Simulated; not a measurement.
# Mn2O6Pb2, PBEsol: a self-consistent calculation at fixed positions

Program: an electronic-structure code (development build), plane waves with its own PAW datasets. The cell is a known structure type with other elements put in, at an estimated volume. It was generated, and needn't be a real material.

## Input

Lengths are in Å, energies in eV and positions fractional. Keys for the starting density, mixing and convergence are left out.

```yaml
crystal:
  lattice:
    - [3.76363812, 0.0, 0.0]
    - [0.0, 3.76363812, 0.0]
    - [0.0, 0.0, 7.52727624]
  atoms:
    - { symbol: Mn, position: [0.0, 0.0, 0.0], spin: -0.2 }
    - { symbol: Mn, position: [0.0, 0.0, 0.5], spin: -4.47 }
    - { symbol: O, position: [0.5, 0.0, 0.0] }
    - { symbol: O, position: [0.5, 0.0, 0.5] }
    - { symbol: O, position: [0.0, 0.5, 0.0] }
    - { symbol: O, position: [0.0, 0.5, 0.5] }
    - { symbol: O, position: [0.0, 0.0, 0.25] }
    - { symbol: O, position: [0.0, 0.0, 0.75] }
    - { symbol: Pb, position: [0.5, 0.5, 0.25] }
    - { symbol: Pb, position: [0.5, 0.5, 0.75] }
kpoints:
  mp_grid: { grid: [5, 5, 3], shift: [0.5, 0.5, 0.0] }
magnetization:
  spin_polarized: true
scf:
  occupations: { method: gaussian, width: 0.0782 }
hamiltonian:
  pseudopotentials: { kind: paw }
  xc: pbesol
basis:
  ecutwfc: 420
```

## Result

- Free energy: -34611.3387 eV per cell, -3461.1339 eV per atom (its zero depends on the PAW datasets)
- Energy extrapolated to zero smearing: -34611.3327 eV per cell
- Valence electrons: 94
- k-points at the start of the run: 12
- Spin: collinear
- Total spin moment of the cell: about 0.0 μB

Electrons near each atom are the smooth valence density's integral over a sphere (radii in Å: Mn 1.40, O 0.95, Pb 1.40). The spheres may overlap, only waves up to 11 Å⁻¹ are summed, and the values aren't ionic charges. The spin moments are the program's own, from other spheres that don't overlap.

| Atom | Electrons | Spin moment, μB |
|---|---|---|
| Mn 1 | 16.08 | -2.21 |
| Mn 2 | 16.08 | 2.21 |
| O 3 | 5.70 | -0.08 |
| O 4 | 5.70 | 0.08 |
| O 5 | 5.70 | -0.08 |
| O 6 | 5.70 | 0.08 |
| O 7 | 5.69 | 0.00 |
| O 8 | 5.69 | 0.00 |
| Pb 9 | 11.89 | 0.00 |
| Pb 10 | 11.89 | 0.00 |

Long-wave Fourier components of the smooth valence density, as its integral over the cell times exp(-iG·r), in electrons:

| h k l | d, Å | Re | Im |
|---|---|---|---|
| 0 0 2 | 3.764 | 14.8 | 0.00 |
| 0 1 0 | 3.764 | 14.7 | 0.00 |
| 1 0 0 | 3.764 | 14.7 | 0.00 |
| 0 1 2 | 2.661 | 23.7 | 0.00 |
| 0 1 -2 | 2.661 | 23.7 | 0.00 |
| 1 0 2 | 2.661 | 23.7 | 0.00 |
| 1 0 -2 | 2.661 | 23.7 | 0.00 |
| 1 1 0 | 2.661 | 23.7 | 0.00 |
| 1 -1 0 | 2.661 | 23.7 | 0.00 |
| 1 1 2 | 2.173 | -13.9 | 0.00 |
| 1 1 -2 | 2.173 | -13.9 | 0.00 |
| 1 -1 2 | 2.173 | -13.9 | 0.00 |
| 1 -1 -2 | 2.173 | -13.9 | 0.00 |
| 0 0 4 | 1.882 | 38.0 | 0.00 |

This state isn't known to be the ground state.
